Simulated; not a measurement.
# Bi2Se2Te, PBE: a self-consistent calculation at fixed positions

Program: an electronic-structure code (development build), plane waves with its own PAW datasets. The cell matches entry 9004849 of the Crystallography Open Database, at 0.972 times its volume per atom.

## Input

Lengths are in Å, energies in eV and positions fractional. Keys for the starting density, mixing and convergence are left out.

```yaml
crystal:
  lattice:
    - [4.143099, 0.0, 0.0]
    - [-2.071549, 3.588034, 0.0]
    - [-2.071549, 1.196011, 9.619685]
  atoms:
    - { symbol: Bi, position: [0.39806, 0.60194, 0.19418] }
    - { symbol: Bi, position: [0.60194, 0.39806, 0.80582] }
    - { symbol: Se, position: [0.2116, 0.7884, 0.6348] }
    - { symbol: Se, position: [0.7884, 0.2116, 0.3652] }
    - { symbol: Te, position: [0.0, 0.0, 0.0] }
kpoints:
  mp_grid: { grid: [5, 5, 2], shift: [0.0, 0.0, 0.0] }
magnetization:
  spin_polarized: false
scf:
  occupations: { method: fermi_dirac, width: 0.1051 }
  lower_state_search: "off"
hamiltonian:
  pseudopotentials: { kind: paw }
  xc: pbe
basis:
  ecutwfc: 420
```

## Result

- Free energy: -42712.1133 eV per cell, -8542.4227 eV per atom (its zero depends on the PAW datasets)
- Energy extrapolated to zero smearing: -42712.1109 eV per cell
- Valence electrons: 78
- k-points at the start of the run: 18
- Spin: not polarised

Electrons near each atom are the smooth valence density's integral over a sphere (radii in Å: Bi 1.40, Se 1.40, Te 1.40). The spheres may overlap, only waves up to 11 Å⁻¹ are summed, and the values aren't ionic charges.

| Atom | Electrons |
|---|---|
| Bi 1 | 12.74 |
| Bi 2 | 12.74 |
| Se 3 | 14.86 |
| Se 4 | 14.86 |
| Te 5 | 14.27 |

Long-wave Fourier components of the smooth valence density, as its integral over the cell times exp(-iG·r), in electrons:

| h k l | d, Å | Re | Im |
|---|---|---|---|
| 0 0 1 | 9.620 | 4.22 | 0.00 |
| 0 0 2 | 4.810 | -7.80 | 0.00 |
| 0 1 0 | 3.561 | 1.70 | 0.00 |
| 1 -1 -1 | 3.561 | 1.70 | 0.00 |
| 1 0 0 | 3.561 | 1.70 | 0.00 |
| 1 -1 0 | 3.482 | -5.32 | 0.00 |
| 0 1 1 | 3.482 | -5.32 | 0.00 |
| 1 0 -1 | 3.482 | -5.32 | 0.00 |
| 0 1 -1 | 3.213 | 8.84 | 0.00 |
| 1 0 1 | 3.213 | 8.84 | 0.00 |
| 1 -1 -2 | 3.213 | 8.83 | 0.00 |
| 0 0 3 | 3.207 | 14.1 | 0.00 |
| 0 1 2 | 3.047 | 45.9 | 0.00 |
| 1 -1 1 | 3.047 | 45.9 | 0.00 |

This state isn't known to be the ground state.
